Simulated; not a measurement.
# O3PbTi, r2SCAN with spin-orbit coupling: a self-consistent calculation at fixed positions

Program: an electronic-structure code (development build), plane waves with its own PAW datasets. The cell is strained, with displaced atoms. It was generated, and needn't be a real material.

## Input

Lengths are in Å, energies in eV and positions fractional. Keys for the starting density, mixing and convergence are left out.

```yaml
crystal:
  lattice:
    - [3.88983666, -0.04514504, -0.02812055]
    - [-0.04514504, 3.81109497, -0.01940182]
    - [-0.02978377, -0.02054936, 4.06273051]
  atoms:
    - { symbol: O, position: [0.51124565, 0.03555738, 0.61367005] }
    - { symbol: O, position: [0.99747032, 0.47031168, 0.606321] }
    - { symbol: O, position: [0.4960266, 0.49754727, 0.14893688] }
    - { symbol: Pb, position: [0.00768506, 0.00381167, 0.00351288] }
    - { symbol: Ti, position: [0.50092553, 0.5054635, 0.51425552] }
kpoints:
  mp_grid: { grid: [5, 5, 5], shift: [0.5, 0.0, 0.5] }
magnetization:
  noncollinear: true
  spin_orbit: true
scf:
  occupations: { method: gaussian, width: 0.1647 }
hamiltonian:
  pseudopotentials: { kind: paw_fr }
  xc: r2scan
basis:
  ecutwfc: 500
```

## Result

- Free energy: -16099.5061 eV per cell, -3219.9012 eV per atom (its zero depends on the PAW datasets)
- Energy extrapolated to zero smearing: -16099.5061 eV per cell
- Valence electrons: 44
- k-points at the start of the run: 63
- Spin: spinor wavefunctions, with every site's spin moment under 0.01 μB

Electrons near each atom are the smooth valence density's integral over a sphere (radii in Å: O 0.95, Pb 1.40, Ti 1.40). The spheres may overlap, only waves up to 11 Å⁻¹ are summed, and the values aren't ionic charges.

| Atom | Electrons |
|---|---|
| O 1 | 5.79 |
| O 2 | 5.76 |
| O 3 | 6.08 |
| Pb 4 | 11.88 |
| Ti 5 | 13.47 |

Long-wave Fourier components of the smooth valence density, as the integral over the cell of the density times exp(-iG·r), in electrons:

| h k l | d, Å | Re | Im |
|---|---|---|---|
| 0 0 1 | 4.062 | -4.20 | 3.01 |
| 1 0 0 | 3.889 | -4.35 | -0.08 |
| 0 1 0 | 3.810 | -4.39 | -2.09 |
| 1 0 -1 | 2.830 | 11.5 | -3.26 |
| 0 1 -1 | 2.794 | 10.3 | -1.86 |
| 1 0 1 | 2.789 | 10.7 | 1.79 |
| 0 1 1 | 2.765 | 12.3 | 3.71 |
| 1 -1 0 | 2.754 | 9.36 | 0.11 |
| 1 1 0 | 2.690 | 9.28 | -0.17 |
| 1 -1 -1 | 2.283 | 7.33 | 6.80 |
| 1 -1 1 | 2.276 | 7.31 | -7.46 |
| 1 1 -1 | 2.261 | 7.24 | 6.70 |
| 1 1 1 | 2.225 | 6.84 | -7.12 |
| 0 0 2 | 2.031 | 9.36 | -10.3 |

This state isn't known to be the ground state.
